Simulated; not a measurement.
# Cl4Se4Nb2, PBE: a self-consistent calculation at fixed positions

Program: an electronic-structure code (development build), plane waves with its own PAW datasets. The cell is a slab in vacuum. It was generated, and needn't be a real material.

## Input

Lengths are in Å, energies in eV and positions fractional. Keys for the starting density, mixing and convergence are left out.

```yaml
crystal:
  lattice:
    - [6.304424, 0.0, 0.0]
    - [-3.087815, 5.640167, 0.0]
    - [0.0, 0.0, 21.05315874]
  atoms:
    - { symbol: Cl, position: [0.401812, 0.585272, 0.56878175] }
    - { symbol: Cl, position: [0.341981, 0.730393, 0.43847121] }
    - { symbol: Se, position: [0.870527, 0.170445, 0.40373989] }
    - { symbol: Se, position: [0.882612, 0.16482, 0.59626011] }
    - { symbol: Cl, position: [0.009077, 0.750379, 0.56498165] }
    - { symbol: Cl, position: [0.761912, 0.565163, 0.43724443] }
    - { symbol: Se, position: [0.193988, 0.150286, 0.45853122] }
    - { symbol: Se, position: [0.578116, 0.161669, 0.5500873] }
    - { symbol: Nb, position: [0.008978, 0.413559, 0.50913337] }
    - { symbol: Nb, position: [0.763963, 0.920199, 0.50731474] }
kpoints:
  mp_grid: { grid: [3, 3, 1], shift: [0.5, 0.0, 0.0] }
magnetization:
  spin_polarized: false
scf:
  occupations: { method: fermi_dirac, width: 0.0592 }
  lower_state_search: "off"
hamiltonian:
  pseudopotentials: { kind: paw }
  xc: pbe
efield:
  axis: 3
  dipole_correction: true
  amplitude: -0.025
basis:
  ecutwfc: 420
```

## Result

- Free energy: -35306.3882 eV per cell, -3530.6388 eV per atom (its zero depends on the PAW datasets)
- Energy extrapolated to zero smearing: -35306.3882 eV per cell
- Valence electrons: 118
- k-points at the start of the run: 5
- Spin: not polarised

Electrons near each atom are the smooth valence density's integral over a sphere (radii in Å: Cl 1.28, Se 1.40, Nb 1.40). The spheres may overlap, only waves up to 11 Å⁻¹ are summed, and the values aren't ionic charges.

| Atom | Electrons |
|---|---|
| Cl 1 | 6.27 |
| Cl 2 | 6.22 |
| Se 3 | 15.03 |
| Se 4 | 15.67 |
| Cl 5 | 6.29 |
| Cl 6 | 6.21 |
| Se 7 | 15.03 |
| Se 8 | 15.36 |
| Nb 9 | 11.65 |
| Nb 10 | 11.57 |

Long-wave Fourier components of the smooth valence density, as the integral over the cell of the density times exp(-iG·r), in electrons:

| h k l | d, Å | Re | Im |
|---|---|---|---|
| 0 0 1 | 21.053 | -107 | 2.51 |
| 0 0 2 | 10.527 | 79.1 | -4.41 |
| 0 0 3 | 7.018 | -42.8 | 5.34 |
| 0 1 0 | 5.640 | 18.8 | -31.4 |
| 1 0 0 | 5.530 | 22.1 | 20.1 |
| 1 -1 0 | 5.476 | -9.04 | 28.5 |
| 0 1 1 | 5.448 | -16.3 | 27.9 |
| 0 1 -1 | 5.448 | -16.8 | 26.7 |
| 1 0 1 | 5.348 | -22.5 | -19.5 |
| 1 0 -1 | 5.348 | -15.4 | -14.1 |
| 1 -1 1 | 5.300 | 7.19 | -28.9 |
| 1 -1 -1 | 5.300 | 7.93 | -19.2 |
| 0 0 4 | 5.263 | 9.26 | -5.23 |
| 0 1 2 | 4.971 | 10.2 | -17.8 |

This state isn't known to be the ground state.
